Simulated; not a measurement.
# In6C6Au3, a composed functional: a self-consistent calculation at fixed positions

Program: an electronic-structure code (development build), plane waves with its own PAW datasets. The cell is a slab in vacuum. It was generated, and needn't be a real material.

## Input

Lengths are in Å, energies in eV and positions fractional. Keys for the starting density, mixing and convergence are left out.

```yaml
crystal:
  lattice:
    - [3.785825, 0.0, 0.0]
    - [0.04233, -6.501955, 0.0]
    - [0.0, 0.0, 20.557387]
  atoms:
    - { symbol: In, position: [0.239847, 0.381268, 0.0239] }
    - { symbol: In, position: [0.772782, 0.361017, 0.178538] }
    - { symbol: In, position: [0.244583, 0.373065, 0.344902] }
    - { symbol: In, position: [0.281324, 0.623821, 0.130474] }
    - { symbol: In, position: [0.769998, 0.63209, 0.290478] }
    - { symbol: In, position: [0.245217, 0.589049, 0.457962] }
    - { symbol: C, position: [0.292651, 0.739509, 0.025862] }
    - { symbol: C, position: [0.754732, 0.734075, 0.18945] }
    - { symbol: C, position: [0.233493, 0.730714, 0.344861] }
    - { symbol: C, position: [0.256056, 0.255539, 0.136154] }
    - { symbol: C, position: [0.796368, 0.289666, 0.286064] }
    - { symbol: C, position: [0.268026, 0.273289, 0.454911] }
    - { symbol: Au, position: [0.765009, 0.998513, 0.072434] }
    - { symbol: Au, position: [0.267516, 0.982474, 0.229837] }
    - { symbol: Au, position: [0.733629, 0.96926, 0.39507] }
kpoints:
  mp_grid: { grid: [5, 3, 1], shift: [0.5, 0.0, 0.0] }
magnetization:
  spin_polarized: false
scf:
  occupations: { method: fermi_dirac }
  lower_state_search: "off"
hamiltonian:
  pseudopotentials: { kind: paw }
  xc: { exchange: r2scan, correlation: pbesol }
basis:
  ecutwfc: 500
```

## Result

- Free energy: -74743.8563 eV per cell, -4982.9238 eV per atom (its zero depends on the PAW datasets)
- Energy extrapolated to zero smearing: -74743.7134 eV per cell
- Valence electrons: 159
- k-points at the start of the run: 8
- Spin: not polarised

Electrons near each atom are the smooth valence density's integral over a sphere (radii in Å: In 1.40, C 1.06, Au 1.40). The spheres may overlap, only waves up to 11 Å⁻¹ are summed, and the values aren't ionic charges.

| Atom | Electrons |
|---|---|
| In 1 | 11.37 |
| In 2 | 11.81 |
| In 3 | 11.74 |
| In 4 | 11.74 |
| In 5 | 11.84 |
| In 6 | 11.51 |
| C 7 | 3.23 |
| C 8 | 3.56 |
| C 9 | 3.52 |
| C 10 | 3.58 |
| C 11 | 3.60 |
| C 12 | 3.31 |
| Au 13 | 17.57 |
| Au 14 | 17.61 |
| Au 15 | 17.55 |

Long-wave Fourier components of the smooth valence density, as its integral over the cell times exp(-iG·r), in electrons:

| h k l | d, Å | Re | Im |
|---|---|---|---|
| 0 0 1 | 20.557 | 9.64 | -103 |
| 0 0 2 | 10.279 | -4.64 | -3.54 |
| 0 0 3 | 6.853 | 5.51 | -31.3 |
| 0 1 0 | 6.502 | -0.34 | 3.20 |
| 0 1 1 | 6.199 | 6.79 | -9.05 |
| 0 1 -1 | 6.199 | 0.03 | -3.69 |
| 0 1 2 | 5.495 | -5.51 | -4.01 |
| 0 1 -2 | 5.495 | 0.61 | -0.49 |
| 0 0 4 | 5.139 | -4.34 | -0.88 |
| 0 1 3 | 4.717 | 3.19 | -9.03 |
| 0 1 -3 | 4.717 | 2.23 | 2.87 |
| 0 0 5 | 4.112 | 9.40 | -15.5 |
| 0 1 4 | 4.032 | -4.62 | -0.06 |
| 0 1 -4 | 4.032 | -3.21 | -0.33 |

This state isn't known to be the ground state.
